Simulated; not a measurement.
# Ge3Mn3Dy3, a composed functional: a self-consistent calculation at fixed positions

Program: an electronic-structure code (development build), plane waves with its own PAW datasets. The cell is a known structure type with other elements put in, then strained and with its atoms displaced. It was generated, and needn't be a real material.

## Input

Lengths are in Å, energies in eV and positions fractional. Keys for the starting density, mixing and convergence are left out.

```yaml
crystal:
  lattice:
    - [3.359201, 5.915706, 0.051151]
    - [-3.363432, 5.918148, 0.059227]
    - [-0.004819, 0.038026, 4.103833]
  atoms:
    - { symbol: Ge, position: [0.327177, 0.319611, 0.003112] }
    - { symbol: Ge, position: [0.666278, 0.670928, 0.984466] }
    - { symbol: Mn, position: [0.230483, 0.773046, 0.991041] }
    - { symbol: Mn, position: [0.770792, 0.994819, 0.002524] }
    - { symbol: Mn, position: [0.018879, 0.220817, 0.024199] }
    - { symbol: Ge, position: [0.976095, 0.012589, 0.511965] }
    - { symbol: Dy, position: [0.572555, 0.412613, 0.519975] }
    - { symbol: Dy, position: [0.405592, 0.010769, 0.487724] }
    - { symbol: Dy, position: [0.001989, 0.584139, 0.490383] }
kpoints:
  mp_grid: { grid: [3, 3, 5], shift: [0.5, 0.5, 0.0] }
magnetization:
  spin_polarized: false
scf:
  occupations: { method: fermi_dirac }
hamiltonian:
  pseudopotentials: { kind: paw }
  xc: { exchange: r2scan, correlation: pbesol }
basis:
  ecutwfc: 500
```

## Result

- Free energy: -56523.0067 eV per cell, -6280.3341 eV per atom (its zero depends on the PAW datasets)
- Energy extrapolated to zero smearing: -56522.5078 eV per cell
- Valence electrons: 147
- k-points at the start of the run: 23
- Spin: not polarised

Electrons near each atom are the smooth valence density's integral over a sphere (radii in Å: Ge 1.40, Mn 1.40, Dy 1.40). The spheres may overlap, only waves up to 11 Å⁻¹ are summed, and the values aren't ionic charges.

| Atom | Electrons |
|---|---|
| Ge 1 | 13.36 |
| Ge 2 | 13.23 |
| Mn 3 | 14.43 |
| Mn 4 | 14.53 |
| Mn 5 | 14.51 |
| Ge 6 | 13.33 |
| Dy 7 | 17.91 |
| Dy 8 | 17.94 |
| Dy 9 | 17.89 |

Long-wave Fourier components of the smooth valence density, as its integral over the cell times exp(-iG·r), in electrons:

| h k l | d, Å | Re | Im |
|---|---|---|---|
| 1 1 0 | 5.916 | 1.47 | 1.68 |
| 0 1 0 | 5.847 | 6.67 | -2.27 |
| 1 0 0 | 5.843 | 4.47 | -2.26 |
| 0 0 1 | 4.103 | 2.57 | 0.19 |
| 1 2 0 | 3.403 | 6.11 | -5.28 |
| 1 1 1 | 3.401 | 0.09 | 1.34 |
| 2 1 0 | 3.401 | 2.02 | 8.44 |
| 0 1 1 | 3.377 | 2.77 | 0.33 |
| 1 0 1 | 3.369 | 1.37 | -4.06 |
| 1 -1 0 | 3.361 | 9.94 | -5.76 |
| 1 0 -1 | 3.347 | 5.22 | 1.48 |
| 1 1 -1 | 3.343 | 1.68 | -7.06 |
| 0 1 -1 | 3.341 | 6.92 | 3.95 |
| 2 2 0 | 2.958 | 16.7 | 3.02 |

This state isn't known to be the ground state.
